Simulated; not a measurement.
# Ca8In4, a composed functional: a self-consistent calculation at fixed positions

Program: an electronic-structure code (development build), plane waves with its own PAW datasets. The cell is a slab in vacuum. It was generated, and needn't be a real material.

## Input

Lengths are in Å, energies in eV and positions fractional. Keys for the starting density, mixing and convergence are left out.

```yaml
crystal:
  lattice:
    - [9.412817, 0.0, 0.0]
    - [0.389378, -10.058687, 0.0]
    - [0.0, 0.0, 20.81918328]
  atoms:
    - { symbol: Ca, position: [0.318735, 0.697248, 0.57380222] }
    - { symbol: Ca, position: [0.76665, 0.184219, 0.5917227] }
    - { symbol: Ca, position: [0.653164, 0.777074, 0.46317785] }
    - { symbol: Ca, position: [0.119395, 0.284904, 0.47844792] }
    - { symbol: In, position: [0.435687, 0.380453, 0.53123915] }
    - { symbol: In, position: [0.319348, 0.887138, 0.41778057] }
    - { symbol: In, position: [0.77386, 0.111232, 0.42473763] }
    - { symbol: In, position: [0.980651, 0.609692, 0.52817905] }
    - { symbol: Ca, position: [0.41221, 0.042203, 0.54210936] }
    - { symbol: Ca, position: [0.334994, 0.566483, 0.4082773] }
    - { symbol: Ca, position: [0.749658, 0.424467, 0.4306999] }
    - { symbol: Ca, position: [0.996375, 0.935028, 0.51210318] }
kpoints:
  mp_grid: { grid: [2, 2, 1], shift: [0.5, 0.0, 0.0] }
magnetization:
  spin_polarized: false
scf:
  occupations: { method: methfessel_paxton, width: 0.042 }
  lower_state_search: "off"
hamiltonian:
  pseudopotentials: { kind: paw }
  xc: { exchange: r2scan, correlation: pbesol }
efield:
  axis: 3
  dipole_correction: true
basis:
  ecutwfc: 500
```

## Result

- Free energy: -37078.0041 eV per cell, -3089.8337 eV per atom (its zero depends on the PAW datasets)
- Energy extrapolated to zero smearing: -37078.0054 eV per cell
- Valence electrons: 132
- k-points at the start of the run: 2
- Spin: not polarised

Electrons near each atom are the smooth valence density's integral over a sphere (radii in Å: Ca 1.40, In 1.40). The spheres may overlap, only waves up to 11 Å⁻¹ are summed, and the values aren't ionic charges.

| Atom | Electrons |
|---|---|
| Ca 1 | 8.27 |
| Ca 2 | 8.24 |
| Ca 3 | 8.26 |
| Ca 4 | 8.25 |
| In 5 | 11.35 |
| In 6 | 11.35 |
| In 7 | 11.34 |
| In 8 | 11.32 |
| Ca 9 | 8.29 |
| Ca 10 | 8.28 |
| Ca 11 | 8.27 |
| Ca 12 | 8.30 |

Long-wave Fourier components of the smooth valence density, as its integral over the cell times exp(-iG·r), in electrons:

| h k l | d, Å | Re | Im |
|---|---|---|---|
| 0 0 1 | 20.819 | -121 | -7.49 |
| 0 0 2 | 10.410 | 90.8 | 11.9 |
| 0 1 0 | 10.059 | 1.31 | 0.73 |
| 1 0 0 | 9.406 | -7.11 | -3.61 |
| 0 1 1 | 9.057 | 1.98 | -1.80 |
| 0 1 -1 | 9.057 | -3.51 | 0.41 |
| 1 0 1 | 8.572 | 6.46 | 5.47 |
| 1 0 -1 | 8.572 | 4.05 | 1.57 |
| 0 1 2 | 7.233 | -4.62 | 2.94 |
| 0 1 -2 | 7.233 | 3.34 | -1.78 |
| 1 1 0 | 7.007 | 18.8 | 5.38 |
| 1 0 2 | 6.979 | -3.99 | -6.15 |
| 1 0 -2 | 6.979 | 3.22 | -0.47 |
| 0 0 3 | 6.940 | -52.4 | -11.4 |

This state isn't known to be the ground state.
